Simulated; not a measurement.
# Rh2Lu2, PBE: a self-consistent calculation at fixed positions

Program: an electronic-structure code (development build), plane waves with its own PAW datasets. The cell is strained, with displaced atoms. It was generated, and needn't be a real material.

## Input

Lengths are in Å, energies in eV and positions fractional. Keys for the starting density, mixing and convergence are left out.

```yaml
crystal:
  lattice:
    - [3.229982, 0.025387, -3.275029]
    - [0.014262, 3.289305, -0.011125]
    - [3.220161, 0.003136, 3.265208]
  atoms:
    - { symbol: Rh, position: [0.991304, 0.494695, 0.501516] }
    - { symbol: Rh, position: [0.512275, 0.503044, 0.007244] }
    - { symbol: Lu, position: [0.002515, 0.004237, 0.007553] }
    - { symbol: Lu, position: [0.470579, 0.070444, 0.486119] }
kpoints:
  mp_grid: { grid: [4, 6, 4], shift: [0.5, 0.0, 0.5] }
magnetization:
  spin_polarized: false
scf:
  occupations: { method: fermi_dirac, width: 0.0152 }
  lower_state_search: "off"
hamiltonian:
  pseudopotentials: { kind: paw }
  xc: pbe
basis:
  ecutwfc: 420
```

## Result

- Free energy: -42273.6963 eV per cell, -10568.4241 eV per atom (its zero depends on the PAW datasets)
- Energy extrapolated to zero smearing: -42273.6945 eV per cell
- Valence electrons: 84
- k-points at the start of the run: 48
- Spin: not polarised

Electrons near each atom are the smooth valence density's integral over a sphere (radii in Å: Rh 1.40, Lu 1.40). The spheres may overlap, only waves up to 11 Å⁻¹ are summed, and the values aren't ionic charges.

| Atom | Electrons |
|---|---|
| Rh 1 | 16.43 |
| Rh 2 | 16.42 |
| Lu 3 | 23.19 |
| Lu 4 | 23.25 |

Long-wave Fourier components of the smooth valence density, as the integral over the cell of the density times exp(-iG·r), in electrons:

| h k l | d, Å | Re | Im |
|---|---|---|---|
| 1 0 0 | 4.599 | 0.37 | -2.34 |
| 0 0 1 | 4.585 | 0.04 | -3.32 |
| 0 1 0 | 3.289 | 11.4 | -8.45 |
| 1 0 -1 | 3.270 | 13.0 | 1.97 |
| 1 0 1 | 3.225 | 12.5 | 4.59 |
| 1 1 0 | 2.689 | 0.50 | 1.65 |
| 0 1 1 | 2.675 | 0.96 | 5.26 |
| 0 1 -1 | 2.671 | 2.18 | 8.57 |
| 1 -1 0 | 2.662 | 3.02 | -9.94 |
| 1 1 -1 | 2.327 | 44.4 | -4.41 |
| 1 1 1 | 2.313 | 44.7 | -4.23 |
| 1 -1 -1 | 2.311 | 42.9 | 8.34 |
| 2 0 0 | 2.300 | 43.6 | 4.33 |
| 0 0 2 | 2.293 | 44.3 | 0.23 |

This state isn't known to be the ground state.
